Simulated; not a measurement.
# F6Rb2Th, r2SCAN: a self-consistent calculation at fixed positions

Program: an electronic-structure code (development build), plane waves with its own PAW datasets. The cell matches entry 2310863 of the Crystallography Open Database, at 0.997 times its volume per atom.

## Input

Lengths are in Å, energies in eV and positions fractional. Keys for the starting density, mixing and convergence are left out.

```yaml
crystal:
  lattice:
    - [3.421727, 5.926602, 0.0]
    - [-3.421727, 5.926602, 0.0]
    - [0.0, 0.0, 3.82634]
  atoms:
    - { symbol: F, position: [0.22, 0.78, 0.5] }
    - { symbol: F, position: [0.78, 0.0, 0.5] }
    - { symbol: F, position: [0.0, 0.22, 0.5] }
    - { symbol: Rb, position: [0.3333, 0.3334, 0.5] }
    - { symbol: Rb, position: [0.6667, 0.6666, 0.5] }
    - { symbol: F, position: [0.64, 0.36, 0.0] }
    - { symbol: F, position: [0.36, 0.0, 0.0] }
    - { symbol: F, position: [0.0, 0.64, 0.0] }
    - { symbol: Th, position: [0.0, 0.0, 0.0] }
kpoints:
  mp_grid: { grid: [3, 3, 5], shift: [0.0, 0.0, 0.5] }
magnetization:
  spin_polarized: false
scf:
  occupations: { method: fermi_dirac }
  lower_state_search: "off"
hamiltonian:
  pseudopotentials: { kind: paw }
  xc: r2scan
total_charge: 2
basis:
  ecutwfc: 500
```

## Result

- Free energy: -24680.9756 eV per cell, -2742.3306 eV per atom (its zero depends on the PAW datasets)
- Energy extrapolated to zero smearing: -24680.7313 eV per cell
- Valence electrons: 70
- k-points at the start of the run: 12
- Spin: not polarised

Electrons near each atom are the smooth valence density's integral over a sphere (radii in Å: F 0.96, Rb 1.40, Th 1.40). The spheres may overlap, only waves up to 11 Å⁻¹ are summed, and the values aren't ionic charges.

| Atom | Electrons |
|---|---|
| F 1 | 6.64 |
| F 2 | 6.64 |
| F 3 | 6.64 |
| Rb 4 | 7.42 |
| Rb 5 | 7.42 |
| F 6 | 6.51 |
| F 7 | 6.51 |
| F 8 | 6.51 |
| Th 9 | 8.19 |

Long-wave Fourier components of the smooth valence density, as its integral over the cell times exp(-iG·r), in electrons:

| h k l | d, Å | Re | Im |
|---|---|---|---|
| 0 1 0 | 5.927 | 8.43 | 0.00 |
| 1 0 0 | 5.927 | 8.44 | 0.00 |
| 1 1 0 | 5.927 | 8.44 | 0.00 |
| 0 0 1 | 3.826 | -5.53 | 0.00 |
| 1 -1 0 | 3.422 | 2.91 | -5.35 |
| 1 2 0 | 3.422 | 2.91 | -5.35 |
| 2 1 0 | 3.422 | 2.91 | 5.35 |
| 0 1 1 | 3.215 | -0.49 | 0.00 |
| 0 1 -1 | 3.215 | -0.49 | 0.00 |
| 1 0 1 | 3.215 | -0.50 | 0.00 |
| 1 0 -1 | 3.215 | -0.50 | 0.00 |
| 1 1 1 | 3.215 | -0.50 | 0.00 |
| 1 1 -1 | 3.215 | -0.50 | 0.00 |
| 0 2 0 | 2.963 | -1.66 | 0.00 |

This state isn't known to be the ground state.
